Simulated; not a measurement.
# CCo2, LDA: a self-consistent calculation at fixed positions

Program: an electronic-structure code (development build), plane waves with its own PAW datasets. The cell is a known structure type with other elements put in, at an estimated volume. It was generated, and needn't be a real material.

## Input

Lengths are in Å, energies in eV and positions fractional. Keys for the starting density, mixing and convergence are left out.

```yaml
crystal:
  lattice:
    - [0.0, 2.383378, 2.383378]
    - [2.383378, 0.0, 2.383378]
    - [2.383378, 2.383378, 0.0]
  atoms:
    - { symbol: C, position: [0.0, 0.0, 0.0] }
    - { symbol: Co, position: [0.25, 0.25, 0.25] }
    - { symbol: Co, position: [0.75, 0.75, 0.75] }
kpoints:
  mp_grid: { grid: [6, 6, 6], shift: [0.0, 0.0, 0.0] }
magnetization:
  spin_polarized: false
scf:
  occupations: { method: fermi_dirac }
  lower_state_search: "off"
hamiltonian:
  pseudopotentials: { kind: paw }
  xc: lda
basis:
  ecutwfc: 420
```

## Result

- Free energy: -10367.9897 eV per cell, -3455.9966 eV per atom (its zero depends on the PAW datasets)
- Energy extrapolated to zero smearing: -10367.9330 eV per cell
- Valence electrons: 38
- k-points at the start of the run: 16
- Spin: not polarised

Electrons near each atom are the smooth valence density's integral over a sphere (radii in Å: C 1.06, Co 1.39). The spheres may overlap, only waves up to 11 Å⁻¹ are summed, and the values aren't ionic charges.

| Atom | Electrons |
|---|---|
| C 1 | 3.96 |
| Co 2 | 17.53 |
| Co 3 | 17.53 |

Long-wave Fourier components of the smooth valence density, as its integral over the cell times exp(-iG·r), in electrons:

| h k l | d, Å | Re | Im |
|---|---|---|---|
| 0 0 1 | 2.752 | 2.06 | 0.00 |
| 0 1 0 | 2.752 | 2.06 | 0.00 |
| 1 0 0 | 2.752 | 2.06 | 0.00 |
| 1 1 1 | 2.752 | 2.06 | 0.00 |
| 0 1 1 | 2.383 | -20.3 | 0.00 |
| 1 0 1 | 2.383 | -20.3 | 0.00 |
| 1 1 0 | 2.383 | -20.3 | 0.00 |
| 0 1 -1 | 1.685 | 16.9 | 0.00 |
| 1 0 -1 | 1.685 | 16.9 | 0.00 |
| 1 1 2 | 1.685 | 16.9 | 0.00 |
| 1 2 1 | 1.685 | 16.9 | 0.00 |
| 1 -1 0 | 1.685 | 16.9 | 0.00 |
| 2 1 1 | 1.685 | 16.9 | 0.00 |
| 0 1 2 | 1.437 | 0.30 | 0.00 |

This state isn't known to be the ground state.
